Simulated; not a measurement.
# H4Y4C2, PBEsol: a self-consistent calculation at fixed positions

Program: an electronic-structure code (development build), plane waves with its own PAW datasets. The cell is strained, with displaced atoms. It was generated, and needn't be a real material.

## Input

Lengths are in Å, energies in eV and positions fractional. Keys for the starting density, mixing and convergence are left out.

```yaml
crystal:
  lattice:
    - [5.472718, 3.147873, -0.011399]
    - [-1.831997, 3.16131, -0.000771]
    - [1.811643, 3.148098, 5.972393]
  atoms:
    - { symbol: H, position: [0.368049, 0.700588, 0.606609] }
    - { symbol: H, position: [0.860427, 0.162811, 0.598027] }
    - { symbol: H, position: [0.143212, 0.758026, 0.403093] }
    - { symbol: H, position: [0.6404, 0.256023, 0.384942] }
    - { symbol: "Y", position: [0.043835, 0.40528, 0.237646] }
    - { symbol: "Y", position: [0.547439, 0.869274, 0.234957] }
    - { symbol: "Y", position: [0.464487, 0.070286, 0.765309] }
    - { symbol: "Y", position: [0.961107, 0.635669, 0.7708] }
    - { symbol: C, position: [0.997431, 0.997562, 0.004942] }
    - { symbol: C, position: [0.514785, 0.507356, 0.995331] }
kpoints:
  mp_grid: { grid: [3, 5, 3], shift: [0.0, 0.5, 0.5] }
magnetization:
  spin_polarized: false
scf:
  occupations: { method: fermi_dirac }
  lower_state_search: "off"
hamiltonian:
  pseudopotentials: { kind: paw }
  xc: pbesol
basis:
  ecutwfc: 420
```

## Result

- Free energy: -15741.6356 eV per cell, -1574.1636 eV per atom (its zero depends on the PAW datasets)
- Energy extrapolated to zero smearing: -15741.5998 eV per cell
- Valence electrons: 56
- k-points at the start of the run: 23
- Spin: not polarised

Electrons near each atom are the smooth valence density's integral over a sphere (radii in Å: H 0.66, Y 1.40, C 1.06). The spheres may overlap, only waves up to 11 Å⁻¹ are summed, and the values aren't ionic charges.

| Atom | Electrons |
|---|---|
| H 1 | 0.68 |
| H 2 | 0.68 |
| H 3 | 0.68 |
| H 4 | 0.67 |
| Y 5 | 8.95 |
| Y 6 | 8.98 |
| Y 7 | 8.97 |
| Y 8 | 8.98 |
| C 9 | 3.61 |
| C 10 | 3.61 |

Long-wave Fourier components of the smooth valence density, as its integral over the cell times exp(-iG·r), in electrons:

| h k l | d, Å | Re | Im |
|---|---|---|---|
| 0 0 1 | 5.978 | 8.03 | -0.09 |
| 1 0 0 | 5.591 | -0.03 | 0.80 |
| 1 0 1 | 5.575 | 0.22 | 0.21 |
| 0 1 0 | 3.495 | 0.81 | 3.38 |
| 0 1 1 | 3.494 | -1.27 | 2.97 |
| 1 0 -1 | 3.376 | 0.03 | 0.68 |
| 1 0 2 | 3.365 | 0.16 | 0.24 |
| 1 -1 0 | 3.167 | -9.69 | 1.18 |
| 1 1 1 | 3.158 | -7.08 | -0.33 |
| 2 0 1 | 3.157 | -5.42 | 0.23 |
| 0 0 2 | 2.989 | -14.9 | 0.56 |
| 1 -1 -1 | 2.800 | -9.21 | -0.11 |
| 1 -1 1 | 2.797 | 18.7 | -1.02 |
| 2 0 0 | 2.796 | 20.8 | -1.22 |

This state isn't known to be the ground state.
